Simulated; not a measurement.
# Os4As8, r2SCAN: a self-consistent calculation at fixed positions

Program: an electronic-structure code (development build), plane waves with its own PAW datasets. The cell is a stack of two films. It was generated, and needn't be a real material.

## Input

Lengths are in Å, energies in eV and positions fractional. Keys for the starting density, mixing and convergence are left out.

```yaml
crystal:
  lattice:
    - [6.331643, 0.027848, 0.017807]
    - [0.013462, 3.094298, 0.0026]
    - [0.033419, 0.010095, 11.796666]
  atoms:
    - { symbol: Os, position: [0.578054, 0.854097, 0.273472] }
    - { symbol: Os, position: [0.095381, 0.384486, 0.035601] }
    - { symbol: As, position: [0.981934, 0.855302, 0.35536] }
    - { symbol: As, position: [0.22785, 0.852109, 0.19718] }
    - { symbol: As, position: [0.743672, 0.379973, 0.116829] }
    - { symbol: As, position: [0.474721, 0.355093, 0.427161] }
    - { symbol: Os, position: [0.296715, 0.155257, 0.845347] }
    - { symbol: Os, position: [0.803101, 0.668169, 0.612742] }
    - { symbol: As, position: [0.660412, 0.166971, 0.918766] }
    - { symbol: As, position: [0.943511, 0.159467, 0.758185] }
    - { symbol: As, position: [0.413241, 0.640487, 0.690231] }
    - { symbol: As, position: [0.15614, 0.650911, 0.527503] }
kpoints:
  mp_grid: { grid: [3, 6, 2], shift: [0.0, 0.0, 0.0] }
magnetization:
  spin_polarized: false
scf:
  occupations: { method: fermi_dirac }
  lower_state_search: "off"
hamiltonian:
  pseudopotentials: { kind: paw }
  xc: r2scan
basis:
  ecutwfc: 500
```

## Result

- Free energy: -84501.8129 eV per cell, -7041.8177 eV per atom (its zero depends on the PAW datasets)
- Energy extrapolated to zero smearing: -84501.7015 eV per cell
- Valence electrons: 184
- k-points at the start of the run: 20
- Spin: not polarised

Electrons near each atom are the smooth valence density's integral over a sphere (radii in Å: Os 1.40, As 1.40). The spheres may overlap, only waves up to 11 Å⁻¹ are summed, and the values aren't ionic charges.

| Atom | Electrons |
|---|---|
| Os 1 | 14.96 |
| Os 2 | 14.69 |
| As 3 | 14.06 |
| As 4 | 14.28 |
| As 5 | 14.19 |
| As 6 | 14.17 |
| Os 7 | 14.89 |
| Os 8 | 14.79 |
| As 9 | 14.05 |
| As 10 | 14.26 |
| As 11 | 14.23 |
| As 12 | 14.28 |

Long-wave Fourier components of the smooth valence density, as the integral over the cell of the density times exp(-iG·r), in electrons:

| h k l | d, Å | Re | Im |
|---|---|---|---|
| 0 0 1 | 11.796 | -2.92 | 0.38 |
| 1 0 0 | 6.331 | 2.54 | -4.06 |
| 0 0 2 | 5.898 | -11.4 | -1.61 |
| 1 0 1 | 5.592 | 4.19 | 6.92 |
| 1 0 -1 | 5.566 | 0.34 | 1.61 |
| 1 0 2 | 4.328 | 14.0 | -12.7 |
| 1 0 -2 | 4.304 | 3.26 | 12.3 |
| 0 0 3 | 3.932 | -0.42 | -2.91 |
| 1 0 3 | 3.349 | -0.97 | 6.06 |
| 1 0 -3 | 3.332 | 6.71 | 31.2 |
| 2 0 0 | 3.166 | -2.52 | -6.60 |
| 0 1 0 | 3.094 | -3.78 | 1.59 |
| 2 0 1 | 3.062 | -49.4 | -20.0 |
| 2 0 -1 | 3.053 | 3.21 | -12.3 |

This state isn't known to be the ground state.
